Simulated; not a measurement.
# PbNiF6, r2SCAN with spin-orbit coupling: a self-consistent calculation at fixed positions

Program: an electronic-structure code (development build), plane waves with its own PAW datasets. The cell is strained, with displaced atoms. It was generated, and needn't be a real material.

## Input

Lengths are in Å, energies in eV and positions fractional. Keys for the starting density, mixing and convergence are left out.

```yaml
crystal:
  lattice:
    - [2.447354, 4.21489, -0.050916]
    - [-2.67484, 4.346229, -0.000349]
    - [0.030535, -2.880214, 4.593086]
  atoms:
    - { symbol: Pb, position: [0.470679, 0.499803, 0.476206] }
    - { symbol: Ni, position: [0.018058, 0.972335, 0.989536] }
    - { symbol: F, position: [0.23999, 0.621024, 0.769949] }
    - { symbol: F, position: [0.911324, 0.212821, 0.725984] }
    - { symbol: F, position: [0.609247, 0.903427, 0.762076] }
    - { symbol: F, position: [0.737773, 0.372296, 0.222202] }
    - { symbol: F, position: [0.083256, 0.794018, 0.244365] }
    - { symbol: F, position: [0.385524, 0.062361, 0.206577] }
kpoints:
  mp_grid: { grid: [5, 4, 4], shift: [0.0, 0.5, 0.0] }
magnetization:
  noncollinear: true
  spin_orbit: true
scf:
  occupations: { method: cold, width: 0.1365 }
hamiltonian:
  pseudopotentials: { kind: paw_fr }
  xc: r2scan
basis:
  ecutwfc: 500
```

## Result

- Free energy: -22587.0130 eV per cell, -2823.3766 eV per atom (its zero depends on the PAW datasets)
- Energy extrapolated to zero smearing: -22587.0114 eV per cell
- Valence electrons: 74
- k-points at the start of the run: 40
- Spin: spinor wavefunctions, with every site's spin moment under 0.01 μB

Electrons near each atom are the smooth valence density's integral over a sphere (radii in Å: Pb 1.40, Ni 1.38, F 0.96). The spheres may overlap, only waves up to 11 Å⁻¹ are summed, and the values aren't ionic charges.

| Atom | Electrons |
|---|---|
| Pb 1 | 12.19 |
| Ni 2 | 18.70 |
| F 3 | 6.78 |
| F 4 | 6.70 |
| F 5 | 6.74 |
| F 6 | 6.75 |
| F 7 | 6.78 |
| F 8 | 6.77 |

Long-wave Fourier components of the smooth valence density, as its integral over the cell times exp(-iG·r), in electrons:

| h k l | d, Å | Re | Im |
|---|---|---|---|
| 0 0 1 | 4.575 | 8.81 | -0.24 |
| 0 1 0 | 4.286 | 10.5 | 3.48 |
| 1 1 -1 | 4.097 | 6.69 | 1.14 |
| 1 0 0 | 4.070 | 6.70 | -3.34 |
| 0 1 -1 | 3.741 | 26.0 | 1.64 |
| 1 0 -1 | 3.678 | 22.6 | -3.73 |
| 1 1 0 | 3.609 | 28.1 | 1.72 |
| 0 1 1 | 2.742 | 17.4 | 3.72 |
| 1 1 -2 | 2.693 | 18.2 | -1.35 |
| 1 0 1 | 2.650 | 15.2 | 0.97 |
| 1 -1 0 | 2.558 | 4.73 | -2.49 |
| 1 2 -1 | 2.547 | 4.25 | 2.58 |
| 2 1 -1 | 2.437 | 2.88 | -0.95 |
| 1 0 -2 | 2.337 | 3.33 | -2.39 |

A later search on this cell and these settings reached a lower state, so the state above isn't the ground state.
